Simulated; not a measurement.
# GeRb2Cl6, r2SCAN: a self-consistent calculation at fixed positions

Program: an electronic-structure code (development build), plane waves with its own PAW datasets. The cell is a known structure type with other elements put in, at an estimated volume. It was generated, and needn't be a real material.

## Input

Lengths are in Å, energies in eV and positions fractional. Keys for the starting density, mixing and convergence are left out.

```yaml
crystal:
  lattice:
    - [0.0, 4.99185, 4.99185]
    - [4.99185, 0.0, 4.99185]
    - [4.99185, 4.99185, 0.0]
  atoms:
    - { symbol: Ge, position: [0.5, 0.5, 0.5] }
    - { symbol: Rb, position: [0.75, 0.75, 0.75] }
    - { symbol: Rb, position: [0.25, 0.25, 0.25] }
    - { symbol: Cl, position: [0.25833, 0.74167, 0.74167] }
    - { symbol: Cl, position: [0.74167, 0.25833, 0.74167] }
    - { symbol: Cl, position: [0.74167, 0.25833, 0.25833] }
    - { symbol: Cl, position: [0.25833, 0.74167, 0.25833] }
    - { symbol: Cl, position: [0.74167, 0.74167, 0.25833] }
    - { symbol: Cl, position: [0.25833, 0.25833, 0.74167] }
kpoints:
  mp_grid: { grid: [3, 3, 3], shift: [0.0, 0.0, 0.0] }
magnetization:
  spin_polarized: false
scf:
  occupations: { method: fermi_dirac }
  lower_state_search: "off"
hamiltonian:
  pseudopotentials: { kind: paw }
  xc: r2scan
basis:
  ecutwfc: 500
```

## Result

- Free energy: -17374.3270 eV per cell, -1930.4808 eV per atom (its zero depends on the PAW datasets)
- Energy extrapolated to zero smearing: -17374.3269 eV per cell
- Valence electrons: 74
- k-points at the start of the run: 4
- Spin: not polarised

Electrons near each atom are the smooth valence density's integral over a sphere (radii in Å: Ge 1.40, Rb 1.40, Cl 1.28). The spheres may overlap, only waves up to 11 Å⁻¹ are summed, and the values aren't ionic charges.

| Atom | Electrons |
|---|---|
| Ge 1 | 12.76 |
| Rb 2 | 7.47 |
| Rb 3 | 7.47 |
| Cl 4 | 6.19 |
| Cl 5 | 6.19 |
| Cl 6 | 6.19 |
| Cl 7 | 6.19 |
| Cl 8 | 6.19 |
| Cl 9 | 6.19 |

Long-wave Fourier components of the smooth valence density, as its integral over the cell times exp(-iG·r), in electrons:

| h k l | d, Å | Re | Im |
|---|---|---|---|
| 0 0 1 | 5.764 | -14.0 | 0.00 |
| 0 1 0 | 5.764 | -14.0 | 0.00 |
| 1 0 0 | 5.764 | -14.0 | 0.00 |
| 1 1 1 | 5.764 | -14.0 | 0.00 |
| 0 1 1 | 4.992 | 9.73 | 0.00 |
| 1 0 1 | 4.992 | 9.73 | 0.00 |
| 1 1 0 | 4.992 | 9.73 | 0.00 |
| 0 1 -1 | 3.530 | 11.7 | 0.00 |
| 1 0 -1 | 3.530 | 11.7 | 0.00 |
| 1 1 2 | 3.530 | 11.7 | 0.00 |
| 1 2 1 | 3.530 | 11.7 | 0.00 |
| 1 -1 0 | 3.530 | 11.7 | 0.00 |
| 2 1 1 | 3.530 | 11.7 | 0.00 |
| 0 1 2 | 3.010 | -9.10 | 0.00 |

This state isn't known to be the ground state.
